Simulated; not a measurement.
# Bi4Cs4Br11, r2SCAN: a self-consistent calculation at fixed positions

Program: an electronic-structure code (development build), plane waves with its own PAW datasets. The cell is a crystal's, with a point defect. It was generated, and needn't be a real material.

## Input

Lengths are in Å, energies in eV and positions fractional. Keys for the starting density, mixing and convergence are left out.

```yaml
crystal:
  lattice:
    - [3.846481, 6.671159, 0.007334]
    - [-3.800648, 6.651932, 6.555183]
    - [3.823407, -6.650604, 6.567159]
  atoms:
    - { symbol: Bi, position: [0.013127, 0.99788, 0.020126] }
    - { symbol: Bi, position: [0.981951, 0.512141, 0.475325] }
    - { symbol: Bi, position: [0.007035, 0.247947, 0.230634] }
    - { symbol: Bi, position: [0.988957, 0.770451, 0.742391] }
    - { symbol: Cs, position: [0.309096, 0.555504, 0.205854] }
    - { symbol: Cs, position: [0.328705, 0.028853, 0.689544] }
    - { symbol: Cs, position: [0.663366, 0.960265, 0.280177] }
    - { symbol: Cs, position: [0.660919, 0.467251, 0.793897] }
    - { symbol: Br, position: [0.155532, 0.9877, 0.30461] }
    - { symbol: Br, position: [0.165955, 0.46403, 0.767788] }
    - { symbol: Br, position: [0.306358, 0.297137, 0.436471] }
    - { symbol: Br, position: [0.316264, 0.807344, 0.96629] }
    - { symbol: Br, position: [0.161069, 0.206651, 0.050116] }
    - { symbol: Br, position: [0.179014, 0.701331, 0.547263] }
    - { symbol: Br, position: [0.85489, 0.539989, 0.229216] }
    - { symbol: Br, position: [0.664502, 0.221152, 0.046292] }
    - { symbol: Br, position: [0.686293, 0.692683, 0.536333] }
    - { symbol: Br, position: [0.823625, 0.30948, 0.451269] }
    - { symbol: Br, position: [0.83457, 0.796846, 0.940368] }
kpoints:
  mp_grid: { grid: [3, 2, 2], shift: [0.5, 0.5, 0.5] }
magnetization:
  spin_polarized: false
scf:
  occupations: { method: fermi_dirac }
  lower_state_search: "off"
hamiltonian:
  pseudopotentials: { kind: paw }
  xc: r2scan
total_charge: -1
basis:
  ecutwfc: 500
```

## Result

- Free energy: -103109.7773 eV per cell, -5426.8304 eV per atom (its zero depends on the PAW datasets)
- Energy extrapolated to zero smearing: -103109.6008 eV per cell
- Valence electrons: 174
- k-points at the start of the run: 6
- Spin: not polarised

Electrons near each atom are the smooth valence density's integral over a sphere (radii in Å: Bi 1.40, Cs 1.40, Br 1.40). The spheres may overlap, only waves up to 11 Å⁻¹ are summed, and the values aren't ionic charges.

| Atom | Electrons |
|---|---|
| Bi 1 | 13.07 |
| Bi 2 | 13.16 |
| Bi 3 | 13.15 |
| Bi 4 | 12.96 |
| Cs 5 | 6.69 |
| Cs 6 | 6.68 |
| Cs 7 | 6.68 |
| Cs 8 | 6.68 |
| Br 9 | 6.33 |
| Br 10 | 6.20 |
| Br 11 | 6.27 |
| Br 12 | 6.24 |
| Br 13 | 6.34 |
| Br 14 | 6.22 |
| Br 15 | 6.44 |
| Br 16 | 6.21 |
| Br 17 | 6.27 |
| Br 18 | 6.20 |
| Br 19 | 6.23 |

Long-wave Fourier components of the smooth valence density, as its integral over the cell times exp(-iG·r), in electrons:

| h k l | d, Å | Re | Im |
|---|---|---|---|
| 0 0 1 | 9.337 | 0.46 | -11.2 |
| 0 1 0 | 9.310 | -5.02 | 3.03 |
| 1 1 -1 | 6.661 | 49.1 | 0.81 |
| 1 0 0 | 6.654 | 49.6 | -5.72 |
| 1 1 0 | 6.647 | -4.36 | -6.44 |
| 1 0 -1 | 6.636 | -1.60 | 6.43 |
| 0 1 -1 | 6.625 | 56.9 | 0.35 |
| 0 1 1 | 6.561 | -0.99 | -6.90 |
| 1 1 -2 | 4.694 | 7.26 | 3.52 |
| 1 0 1 | 4.693 | 2.45 | -6.38 |
| 1 2 -1 | 4.691 | -0.60 | 5.96 |
| 1 -1 0 | 4.683 | 0.96 | -8.00 |
| 1 1 1 | 4.679 | 6.95 | 0.49 |
| 1 2 0 | 4.675 | -6.64 | -3.04 |

This state isn't known to be the ground state.
